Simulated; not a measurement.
# Ru4Ge4Nd2, BLYP: a self-consistent calculation at fixed positions

Program: an electronic-structure code (development build), plane waves with its own PAW datasets. The cell is strained, with displaced atoms. It was generated, and needn't be a real material.

## Input

Lengths are in Å, energies in eV and positions fractional. Keys for the starting density, mixing and convergence are left out.

```yaml
crystal:
  lattice:
    - [-2.416431, 6.61414, 4.938666]
    - [4.237603, -0.126367, -0.092951]
    - [2.163697, 2.141165, -4.965365]
  atoms:
    - { symbol: Ru, position: [0.395701, 0.283841, 0.808983] }
    - { symbol: Ru, position: [0.890119, 0.256862, 0.360302] }
    - { symbol: Ru, position: [0.11744, 0.758969, 0.593043] }
    - { symbol: Ru, position: [0.601975, 0.752545, 0.13791] }
    - { symbol: Ge, position: [0.203907, 0.413827, 0.451296] }
    - { symbol: Ge, position: [0.660854, 0.299149, 0.92107] }
    - { symbol: Ge, position: [0.283903, 0.62438, 0.017721] }
    - { symbol: Ge, position: [0.828443, 0.635569, 0.559695] }
    - { symbol: Nd, position: [0.020389, 0.03141, 0.984595] }
    - { symbol: Nd, position: [0.485109, 0.981706, 0.505572] }
kpoints:
  mp_grid: { grid: [3, 5, 4], shift: [0.0, 0.5, 0.5] }
magnetization:
  spin_polarized: false
scf:
  occupations: { method: fermi_dirac, width: 0.0149 }
  lower_state_search: "off"
hamiltonian:
  pseudopotentials: { kind: paw }
  xc: blyp
basis:
  ecutwfc: 420
```

## Result

- Free energy: -55491.0162 eV per cell, -5549.1016 eV per atom (its zero depends on the PAW datasets)
- Energy extrapolated to zero smearing: -55491.0006 eV per cell
- Valence electrons: 148
- k-points at the start of the run: 30
- Spin: not polarised

Electrons near each atom are the smooth valence density's integral over a sphere (radii in Å: Ru 1.40, Ge 1.40, Nd 1.40). The spheres may overlap, only waves up to 11 Å⁻¹ are summed, and the values aren't ionic charges.

| Atom | Electrons |
|---|---|
| Ru 1 | 15.64 |
| Ru 2 | 15.24 |
| Ru 3 | 15.51 |
| Ru 4 | 15.33 |
| Ge 5 | 13.79 |
| Ge 6 | 13.85 |
| Ge 7 | 13.37 |
| Ge 8 | 13.44 |
| Nd 9 | 11.55 |
| Nd 10 | 11.63 |

Long-wave Fourier components of the smooth valence density, as the integral over the cell of the density times exp(-iG·r), in electrons:

| h k l | d, Å | Re | Im |
|---|---|---|---|
| 1 0 0 | 7.963 | -1.09 | -6.16 |
| 0 0 1 | 5.260 | -6.46 | 5.98 |
| 1 0 -1 | 4.909 | -33.2 | 7.52 |
| 1 0 1 | 4.006 | -10.7 | -2.76 |
| 2 0 0 | 3.982 | -3.35 | -2.91 |
| 1 -1 -1 | 3.948 | -20.5 | 3.69 |
| 0 1 0 | 3.823 | -13.1 | -0.55 |
| 1 -1 0 | 3.797 | -5.85 | 3.55 |
| 0 1 1 | 3.686 | 9.09 | -6.33 |
| 2 0 -1 | 3.571 | 4.42 | -10.8 |
| 2 -1 -1 | 3.405 | 3.54 | -4.90 |
| 1 1 0 | 3.178 | 3.55 | 8.95 |
| 2 -1 0 | 3.133 | 13.0 | -1.43 |
| 1 1 1 | 2.954 | 8.30 | 2.51 |

This state isn't known to be the ground state. Spin polarisation was switched off, and a magnetic state may lie much lower.
